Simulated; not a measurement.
# ZnTe, PBE0: a self-consistent calculation at fixed positions

Program: an electronic-structure code (development build), plane waves with its own PAW datasets. The cell matches entry 1540181 of the Crystallography Open Database, at 0.984 times its volume per atom.

## Input

Lengths are in Å, energies in eV and positions fractional. Keys for the starting density, mixing and convergence are left out.

```yaml
crystal:
  lattice:
    - [0.0, 3.027895, 3.027895]
    - [3.027895, 0.0, 3.027895]
    - [3.027895, 3.027895, 0.0]
  atoms:
    - { symbol: Zn, position: [0.0, 0.0, 0.0] }
    - { symbol: Te, position: [0.25, 0.25, 0.25] }
kpoints:
  mp_grid: { grid: [3, 3, 3], shift: [0, 0, 0] }
magnetization:
  spin_polarized: false
scf:
  occupations: { method: fermi_dirac }
hamiltonian:
  pseudopotentials: { kind: paw }
  xc: pbe0
basis:
  ecutwfc: 420
```

## Result

The hybrid ran on the mesh above. Its free energy and density were then corrected to a 5×5×5 mesh, by adding the change that a PBE run showed between the two meshes.

- Free energy: -10303.7335 eV per cell, -5151.8668 eV per atom (its zero depends on the PAW datasets)
- Valence electrons: 28
- k-points at the start of the run: 4
- Spin: not polarised

Electrons near each atom are the smooth valence density's integral over a sphere (radii in Å: Zn 1.40, Te 1.40). The spheres may overlap, only waves up to 11 Å⁻¹ are summed, and the values aren't ionic charges.

| Atom | Electrons |
|---|---|
| Zn 1 | 11.27 |
| Te 2 | 14.29 |

Long-wave Fourier components of the smooth valence density, as its integral over the cell times exp(-iG·r), in electrons:

| h k l | d, Å | Re | Im |
|---|---|---|---|
| 0 0 1 | 3.496 | 9.08 | -10.6 |
| 0 1 0 | 3.496 | 9.08 | -10.6 |
| 1 0 0 | 3.496 | 9.08 | -10.6 |
| 1 1 1 | 3.496 | 9.08 | 10.6 |
| 0 1 1 | 3.028 | -1.01 | 0.00 |
| 1 0 1 | 3.028 | -1.01 | 0.00 |
| 1 1 0 | 3.028 | -1.01 | 0.00 |
| 0 1 -1 | 2.141 | 13.3 | 0.00 |
| 1 0 -1 | 2.141 | 13.3 | 0.00 |
| 1 1 2 | 2.141 | 13.3 | 0.00 |
| 1 2 1 | 2.141 | 13.3 | 0.00 |
| 1 -1 0 | 2.141 | 13.3 | 0.00 |
| 2 1 1 | 2.141 | 13.3 | 0.00 |
| 0 1 2 | 1.826 | 5.91 | 5.21 |

This state isn't known to be the ground state.
